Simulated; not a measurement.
# Li8H8Rh2, PBE: a self-consistent calculation at fixed positions

Program: an electronic-structure code (development build), plane waves with its own PAW datasets. The cell is a slab in vacuum. It was generated, and needn't be a real material.

## Input

Lengths are in Å, energies in eV and positions fractional. Keys for the starting density, mixing and convergence are left out.

```yaml
crystal:
  lattice:
    - [4.970882, 0.0, 0.0]
    - [0.884179, -4.869009, 0.0]
    - [0.0, 0.0, 19.3728]
  atoms:
    - { symbol: Li, position: [0.42238, 0.027271, 0.094262] }
    - { symbol: Li, position: [0.15955, 0.747111, 0.274304] }
    - { symbol: Li, position: [0.917293, 0.106718, 0.1622] }
    - { symbol: Li, position: [0.625075, 0.81321, 0.340945] }
    - { symbol: Li, position: [0.189187, 0.59906, 0.135057] }
    - { symbol: Li, position: [0.886937, 0.306703, 0.311754] }
    - { symbol: Li, position: [0.702244, 0.51166, 0.06152] }
    - { symbol: Li, position: [0.418758, 0.229678, 0.239653] }
    - { symbol: H, position: [0.282314, 0.722357, 0.033823] }
    - { symbol: H, position: [0.018237, 0.438197, 0.213835] }
    - { symbol: H, position: [0.512844, 0.38772, 0.151735] }
    - { symbol: H, position: [0.231822, 0.096894, 0.331351] }
    - { symbol: H, position: [0.624147, 0.189728, 0.015091] }
    - { symbol: H, position: [0.311094, 0.902567, 0.187394] }
    - { symbol: H, position: [0.113243, 0.227928, 0.078371] }
    - { symbol: H, position: [0.80089, 0.930191, 0.252269] }
    - { symbol: Rh, position: [0.971574, 0.950357, 0.021201] }
    - { symbol: Rh, position: [0.660644, 0.656543, 0.197481] }
kpoints:
  mp_grid: { grid: [4, 4, 1], shift: [0.5, 0.5, 0.0] }
magnetization:
  spin_polarized: false
scf:
  occupations: { method: fermi_dirac }
  lower_state_search: "off"
hamiltonian:
  pseudopotentials: { kind: paw }
  xc: pbe
basis:
  ecutwfc: 420
```

## Result

- Free energy: -14571.9770 eV per cell, -809.5543 eV per atom (its zero depends on the PAW datasets)
- Energy extrapolated to zero smearing: -14571.8917 eV per cell
- Valence electrons: 66
- k-points at the start of the run: 8
- Spin: not polarised

Electrons near each atom are the smooth valence density's integral over a sphere (radii in Å: Li 1.40, H 0.66, Rh 1.40). The spheres may overlap, only waves up to 11 Å⁻¹ are summed, and the values aren't ionic charges.

| Atom | Electrons |
|---|---|
| Li 1 | 2.90 |
| Li 2 | 2.73 |
| Li 3 | 2.79 |
| Li 4 | 2.49 |
| Li 5 | 2.93 |
| Li 6 | 2.62 |
| Li 7 | 2.66 |
| Li 8 | 2.77 |
| H 9 | 0.65 |
| H 10 | 0.63 |
| H 11 | 0.66 |
| H 12 | 0.61 |
| H 13 | 0.62 |
| H 14 | 0.64 |
| H 15 | 0.61 |
| H 16 | 0.63 |
| Rh 17 | 16.01 |
| Rh 18 | 16.18 |

Long-wave Fourier components of the smooth valence density, as its integral over the cell times exp(-iG·r), in electrons:

| h k l | d, Å | Re | Im |
|---|---|---|---|
| 0 0 1 | 19.373 | 31.4 | -41.9 |
| 0 0 2 | 9.686 | -5.30 | -21.7 |
| 0 0 3 | 6.458 | 3.01 | 1.48 |
| 1 0 0 | 4.891 | 5.64 | 12.7 |
| 0 1 0 | 4.869 | 6.94 | 14.3 |
| 0 0 4 | 4.843 | 14.6 | -0.57 |
| 1 0 1 | 4.742 | 19.2 | 9.27 |
| 1 0 -1 | 4.742 | -0.01 | 0.51 |
| 0 1 1 | 4.722 | 20.0 | 10.4 |
| 0 1 -1 | 4.722 | -0.66 | 2.54 |
| 1 0 2 | 4.366 | 20.4 | -3.70 |
| 1 0 -2 | 4.366 | 10.8 | -6.25 |
| 0 1 2 | 4.350 | 22.8 | -2.28 |
| 0 1 -2 | 4.350 | 10.3 | -6.41 |

This state isn't known to be the ground state.
